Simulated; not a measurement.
# Bi2Cl6V, PBE: a self-consistent calculation at fixed positions

Program: an electronic-structure code (development build), plane waves with its own PAW datasets. The cell is a known structure type with other elements put in, at an estimated volume. It was generated, and needn't be a real material.

## Input

Lengths are in Å, energies in eV and positions fractional. Keys for the starting density, mixing and convergence are left out.

```yaml
crystal:
  lattice:
    - [0.0, 4.76853121, 4.76853121]
    - [4.76853121, 0.0, 4.76853121]
    - [4.76853121, 4.76853121, 0.0]
  atoms:
    - { symbol: Bi, position: [0.25, 0.25, 0.25] }
    - { symbol: Bi, position: [0.75, 0.75, 0.75] }
    - { symbol: Cl, position: [0.768, 0.232, 0.232] }
    - { symbol: Cl, position: [0.232, 0.768, 0.232] }
    - { symbol: Cl, position: [0.232, 0.768, 0.768] }
    - { symbol: Cl, position: [0.768, 0.232, 0.768] }
    - { symbol: Cl, position: [0.232, 0.232, 0.768] }
    - { symbol: Cl, position: [0.768, 0.768, 0.232] }
    - { symbol: V, position: [0.0, 0.0, 0.0] }
kpoints:
  mp_grid: { grid: [3, 3, 3], shift: [0.0, 0.0, 0.0] }
magnetization:
  spin_polarized: true
  magnetic_field: -90.14
scf:
  occupations: { method: fermi_dirac, width: 0.0259 }
hamiltonian:
  pseudopotentials: { kind: paw }
  xc: pbe
basis:
  ecutwfc: 420
```

## Result

- Free energy: -34187.4223 eV per cell, -3798.6025 eV per atom (its zero depends on the PAW datasets)
- Energy extrapolated to zero smearing: -34187.4127 eV per cell
- Valence electrons: 85
- k-points at the start of the run: 4
- Spin: collinear
- Total spin moment of the cell: about -4.8 μB

Electrons near each atom are the smooth valence density's integral over a sphere (radii in Å: Bi 1.40, Cl 1.28, V 1.40). The spheres may overlap, only waves up to 11 Å⁻¹ are summed, and the values aren't ionic charges. The spin moments are the program's own, from other spheres that don't overlap.

| Atom | Electrons | Spin moment, μB |
|---|---|---|
| Bi 1 | 12.49 | -0.85 |
| Bi 2 | 12.49 | -0.85 |
| Cl 3 | 6.26 | -0.01 |
| Cl 4 | 6.26 | -0.01 |
| Cl 5 | 6.26 | -0.01 |
| Cl 6 | 6.26 | -0.01 |
| Cl 7 | 6.26 | -0.01 |
| Cl 8 | 6.26 | -0.01 |
| V 9 | 13.06 | -1.54 |

Long-wave Fourier components of the smooth valence density, as its integral over the cell times exp(-iG·r), in electrons:

| h k l | d, Å | Re | Im |
|---|---|---|---|
| 0 0 1 | 5.506 | 14.9 | 0.00 |
| 0 1 0 | 5.506 | 14.9 | 0.00 |
| 1 0 0 | 5.506 | 14.9 | 0.00 |
| 1 1 1 | 5.506 | 14.9 | 0.00 |
| 0 1 1 | 4.769 | -0.63 | 0.00 |
| 1 0 1 | 4.769 | -0.63 | 0.00 |
| 1 1 0 | 4.769 | -0.63 | 0.00 |
| 0 1 -1 | 3.372 | 18.7 | 0.00 |
| 1 0 -1 | 3.372 | 18.7 | 0.00 |
| 1 1 2 | 3.372 | 18.7 | 0.00 |
| 1 2 1 | 3.372 | 18.7 | 0.00 |
| 1 -1 0 | 3.372 | 18.7 | 0.00 |
| 2 1 1 | 3.372 | 18.7 | 0.00 |
| 0 1 2 | 2.876 | 7.36 | 0.00 |

This state isn't known to be the ground state.
